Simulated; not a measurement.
# Ti2, r2SCAN: a self-consistent calculation at fixed positions

Program: an electronic-structure code (development build), plane waves with its own PAW datasets. The cell matches entry 9008517 of the Crystallography Open Database, at 1.020 times its volume per atom.

## Input

Lengths are in Å, energies in eV and positions fractional. Keys for the starting density, mixing and convergence are left out.

```yaml
crystal:
  lattice:
    - [1.484847, 2.571826, 0.0]
    - [-1.484847, 2.571826, 0.0]
    - [0.0, 0.0, 4.717285]
  atoms:
    - { symbol: Ti, position: [0.33333, 0.33334, 0.25] }
    - { symbol: Ti, position: [0.66666, 0.66667, 0.75] }
kpoints:
  mp_grid: { grid: [7, 7, 4], shift: [0.0, 0.0, 0.0] }
magnetization:
  spin_polarized: false
scf:
  occupations: { method: fermi_dirac, width: 0.0217 }
  lower_state_search: "off"
hamiltonian:
  pseudopotentials: { kind: paw }
  xc: r2scan
basis:
  ecutwfc: 500
```

## Result

- Free energy: -5008.7264 eV per cell, -2504.3632 eV per atom (its zero depends on the PAW datasets)
- Energy extrapolated to zero smearing: -5008.7247 eV per cell
- Valence electrons: 24
- k-points at the start of the run: 24
- Spin: not polarised

Electrons near each atom are the smooth valence density's integral over a sphere (radii in Å: Ti 1.40). The spheres may overlap, only waves up to 11 Å⁻¹ are summed, and the values aren't ionic charges.

| Atom | Electrons |
|---|---|
| Ti 1 | 10.85 |
| Ti 2 | 10.85 |

Long-wave Fourier components of the smooth valence density, as its integral over the cell times exp(-iG·r), in electrons:

| h k l | d, Å | Re | Im |
|---|---|---|---|
| 1 1 0 | 2.572 | -6.35 | 0.00 |
| 0 1 0 | 2.572 | -6.35 | 0.00 |
| 1 0 0 | 2.572 | -6.35 | 0.00 |
| 0 0 2 | 2.359 | -11.6 | 0.00 |
| 0 1 1 | 2.258 | -9.50 | 0.00 |
| 0 1 -1 | 2.258 | 9.50 | 0.00 |
| 1 0 1 | 2.258 | -9.50 | 0.00 |
| 1 0 -1 | 2.258 | 9.50 | 0.00 |
| 1 1 1 | 2.258 | 9.50 | 0.00 |
| 1 1 -1 | 2.258 | -9.50 | 0.00 |
| 1 1 2 | 1.738 | 4.05 | 0.00 |
| 1 1 -2 | 1.738 | 4.05 | 0.00 |
| 0 1 2 | 1.738 | 4.05 | 0.00 |
| 0 1 -2 | 1.738 | 4.05 | 0.00 |

This state isn't known to be the ground state.
